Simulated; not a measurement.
# Cu2Bi2Ba2, a composed functional: a self-consistent calculation at fixed positions

Program: an electronic-structure code (development build), plane waves with its own PAW datasets. The cell is strained, with displaced atoms. It was generated, and needn't be a real material.

## Input

Lengths are in Å, energies in eV and positions fractional. Keys for the starting density, mixing and convergence are left out.

```yaml
crystal:
  lattice:
    - [4.73471, -0.005049, -0.009302]
    - [-2.371728, 4.120835, -0.001581]
    - [-0.018577, -0.014371, 9.382097]
  atoms:
    - { symbol: Cu, position: [0.315125, 0.687639, 0.744466], spin: 1.0 }
    - { symbol: Cu, position: [0.714322, 0.337966, 0.261373], spin: 1.0 }
    - { symbol: Bi, position: [0.344823, 0.661402, 0.245585] }
    - { symbol: Bi, position: [0.693079, 0.356261, 0.753822] }
    - { symbol: Ba, position: [0.018531, 0.99087, 0.991667] }
    - { symbol: Ba, position: [0.017412, 0.002346, 0.493002] }
kpoints:
  mp_grid: { grid: [3, 3, 1], shift: [0, 0, 0] }
magnetization:
  spin_polarized: true
scf:
  occupations: { method: fermi_dirac }
hamiltonian:
  pseudopotentials: { kind: paw }
  xc:
    exchange: pbe
    correlation: pbe
    exx: { coeff: 0.196, omega: 0.188 }
basis:
  ecutwfc: 420
```

## Result

The hybrid ran on the mesh above. Its free energy and density were then corrected to a 5×5×2 mesh, by adding the change that a PBE run showed between the two meshes.

- Free energy: -49958.2508 eV per cell, -8326.3751 eV per atom (its zero depends on the PAW datasets)
- Valence electrons: 88
- k-points at the start of the run: 5
- Spin: collinear, with every site's spin moment under 0.01 μB

Electrons near each atom are the smooth valence density's integral over a sphere (radii in Å: Cu 1.40, Bi 1.40, Ba 1.40). The spheres may overlap, only waves up to 11 Å⁻¹ are summed, and the values aren't ionic charges.

| Atom | Electrons |
|---|---|
| Cu 1 | 18.41 |
| Cu 2 | 18.40 |
| Bi 3 | 13.03 |
| Bi 4 | 13.04 |
| Ba 5 | 7.37 |
| Ba 6 | 7.35 |

Long-wave Fourier components of the smooth valence density, as the integral over the cell of the density times exp(-iG·r), in electrons:

| h k l | d, Å | Re | Im |
|---|---|---|---|
| 0 0 1 | 9.382 | -1.24 | 0.11 |
| 0 0 2 | 4.691 | -44.2 | 2.34 |
| 0 1 0 | 4.118 | -16.3 | 2.10 |
| 1 -1 0 | 4.109 | -22.2 | -0.54 |
| 1 0 0 | 4.101 | -9.12 | 0.89 |
| 0 1 -1 | 3.775 | 12.7 | -0.56 |
| 0 1 1 | 3.767 | -11.7 | 2.27 |
| 1 -1 -1 | 3.766 | 6.03 | 0.90 |
| 1 0 -1 | 3.764 | -12.5 | 0.04 |
| 1 -1 1 | 3.761 | -4.23 | -0.75 |
| 1 0 1 | 3.751 | 13.0 | -1.33 |
| 0 0 3 | 3.127 | 3.45 | -0.18 |
| 0 1 -2 | 3.100 | 26.5 | -1.52 |
| 1 0 -2 | 3.095 | 27.4 | -3.19 |

This state isn't known to be the ground state.
